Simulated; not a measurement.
# Sr2MoFeO6, r2SCAN +U: a self-consistent calculation at fixed positions

Program: an electronic-structure code (development build), plane waves with its own PAW datasets. The cell is strained, with displaced atoms. It was generated, and needn't be a real material.

## Input

Lengths are in Å, energies in eV and positions fractional. Keys for the starting density, mixing and convergence are left out.

```yaml
crystal:
  lattice:
    - [0.020357, 5.756396, -0.00716]
    - [5.705255, 0.020357, -0.040114]
    - [2.891266, 2.893457, -4.002975]
  atoms:
    - { symbol: Sr, position: [0.77951, 0.257598, 0.438608], spin: 0.0 }
    - { symbol: Sr, position: [0.25837, 0.751594, 0.498495], spin: 0.0 }
    - { symbol: Mo, position: [0.526218, 0.492653, 0.98992], spin: 2.0 }
    - { symbol: Fe, position: [0.021113, 0.990667, 0.998734], spin: -4.0 }
    - { symbol: O, position: [0.196006, 0.188088, 0.575773], spin: 0.0 }
    - { symbol: O, position: [0.764029, 0.75621, 0.490219], spin: 0.0 }
    - { symbol: O, position: [0.244668, 0.215549, 0.009702], spin: 0.0 }
    - { symbol: O, position: [0.24734, 0.743317, 0.025408], spin: 0.0 }
    - { symbol: O, position: [0.733674, 0.772693, 0.979249], spin: 0.0 }
    - { symbol: O, position: [0.757436, 0.209367, 0.021107], spin: 0.0 }
kpoints:
  mp_grid: { grid: [4, 4, 5], shift: [0.0, 0.5, 0.0] }
magnetization:
  spin_polarized: true
scf:
  occupations: { method: fermi_dirac }
hamiltonian:
  pseudopotentials: { kind: paw }
  xc: r2scan
  hubbard:
    projectors: all-electron-ortho-atomic
    sites:
      - { species: Fe, l: d, u_eff: 6.29 }
      - { species: Mo, l: d, u_eff: 3.12 }
    double_counting: amf
basis:
  ecutwfc: 500
```

## Result

- Free energy: -19986.3565 eV per cell, -1998.6356 eV per atom (its zero depends on the PAW datasets)
- Energy extrapolated to zero smearing: -19986.3553 eV per cell
- Valence electrons: 86
- k-points at the start of the run: 40
- Spin: collinear
- Total spin moment of the cell: about 0.0 μB

Electrons near each atom are the smooth valence density's integral over a sphere (radii in Å: Sr 1.40, Mo 1.40, Fe 1.40, O 0.95). The spheres may overlap, only waves up to 11 Å⁻¹ are summed, and the values aren't ionic charges. The spin moments are the program's own, from other spheres that don't overlap.

| Atom | Electrons | Spin moment, μB |
|---|---|---|
| Sr 1 | 8.00 | 0.00 |
| Sr 2 | 7.99 | 0.00 |
| Mo 3 | 12.62 | 0.44 |
| Fe 4 | 16.91 | -0.66 |
| O 5 | 5.77 | -0.05 |
| O 6 | 5.73 | 0.06 |
| O 7 | 5.71 | 0.00 |
| O 8 | 5.71 | 0.00 |
| O 9 | 5.69 | 0.03 |
| O 10 | 5.70 | 0.03 |

Long-wave Fourier components of the smooth valence density, as the integral over the cell of the density times exp(-iG·r), in electrons:

| h k l | d, Å | Re | Im |
|---|---|---|---|
| 1 0 1 | 4.670 | 4.04 | -0.77 |
| 0 1 1 | 4.668 | 3.61 | -0.56 |
| 1 0 0 | 4.659 | 6.25 | -0.05 |
| 0 1 0 | 4.606 | 8.16 | 0.90 |
| 1 1 1 | 4.066 | 20.4 | -2.64 |
| 1 -1 0 | 4.038 | 20.0 | -1.82 |
| 0 0 1 | 3.979 | 21.1 | -0.74 |
| 2 0 1 | 2.878 | 17.6 | -4.61 |
| 1 1 2 | 2.861 | 17.3 | -0.43 |
| 0 2 1 | 2.852 | 18.0 | 2.66 |
| 1 -1 -1 | 2.846 | 17.2 | -7.76 |
| 1 1 0 | 2.827 | 18.7 | -5.09 |
| 1 -1 1 | 2.822 | 17.8 | 3.27 |
| 2 1 2 | 2.458 | 1.64 | -0.84 |

This state isn't known to be the ground state.
